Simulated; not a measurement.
# F2Au2S2, PBE: a self-consistent calculation at fixed positions

Program: an electronic-structure code (development build), plane waves with its own PAW datasets. The cell is a known structure type with other elements put in, then strained and with its atoms displaced. It was generated, and needn't be a real material.

## Input

Lengths are in Å, energies in eV and positions fractional. Keys for the starting density, mixing and convergence are left out.

```yaml
crystal:
  lattice:
    - [3.737623, -5.6e-05, 8.7e-05]
    - [-5.6e-05, 3.738653, -0.001144]
    - [0.00015, -0.001973, 6.445491]
  atoms:
    - { symbol: F, position: [0.806121, 0.22964, 0.010929] }
    - { symbol: F, position: [0.274281, 0.742385, 0.981197] }
    - { symbol: Au, position: [0.287126, 0.270918, 0.20324] }
    - { symbol: Au, position: [0.739614, 0.794523, 0.760522] }
    - { symbol: S, position: [0.272834, 0.255246, 0.64049] }
    - { symbol: S, position: [0.738748, 0.747998, 0.345788] }
kpoints:
  mp_grid: { grid: [5, 5, 3], shift: [0.5, 0.5, 0.5] }
magnetization:
  spin_polarized: false
scf:
  occupations: { method: fermi_dirac }
  lower_state_search: "off"
hamiltonian:
  pseudopotentials: { kind: paw }
  xc: pbe
basis:
  ecutwfc: 420
```

## Result

- Free energy: -29713.3686 eV per cell, -4952.2281 eV per atom (its zero depends on the PAW datasets)
- Energy extrapolated to zero smearing: -29713.2520 eV per cell
- Valence electrons: 64
- k-points at the start of the run: 38
- Spin: not polarised

Electrons near each atom are the smooth valence density's integral over a sphere (radii in Å: F 0.96, Au 1.40, S 1.32). The spheres may overlap, only waves up to 11 Å⁻¹ are summed, and the values aren't ionic charges.

| Atom | Electrons |
|---|---|
| F 1 | 6.69 |
| F 2 | 6.68 |
| Au 3 | 17.64 |
| Au 4 | 17.62 |
| S 5 | 5.01 |
| S 6 | 4.98 |

Long-wave Fourier components of the smooth valence density, as its integral over the cell times exp(-iG·r), in electrons:

| h k l | d, Å | Re | Im |
|---|---|---|---|
| 0 0 1 | 6.446 | 13.2 | 0.75 |
| 0 1 0 | 3.739 | 2.30 | -0.40 |
| 1 0 0 | 3.738 | -3.63 | 0.03 |
| 0 1 -1 | 3.235 | 20.4 | -7.40 |
| 1 0 1 | 3.233 | -17.8 | -1.18 |
| 1 0 -1 | 3.233 | 19.0 | -4.31 |
| 0 1 1 | 3.233 | -19.9 | 2.29 |
| 0 0 2 | 3.223 | -13.1 | -4.80 |
| 1 -1 0 | 2.643 | 14.4 | 5.67 |
| 1 1 0 | 2.643 | -13.6 | 4.42 |
| 1 -1 1 | 2.446 | -11.5 | 2.67 |
| 1 1 -1 | 2.446 | 7.29 | -0.14 |
| 1 -1 -1 | 2.445 | -3.68 | 3.58 |
| 1 1 1 | 2.445 | 9.09 | -0.95 |

This state isn't known to be the ground state.
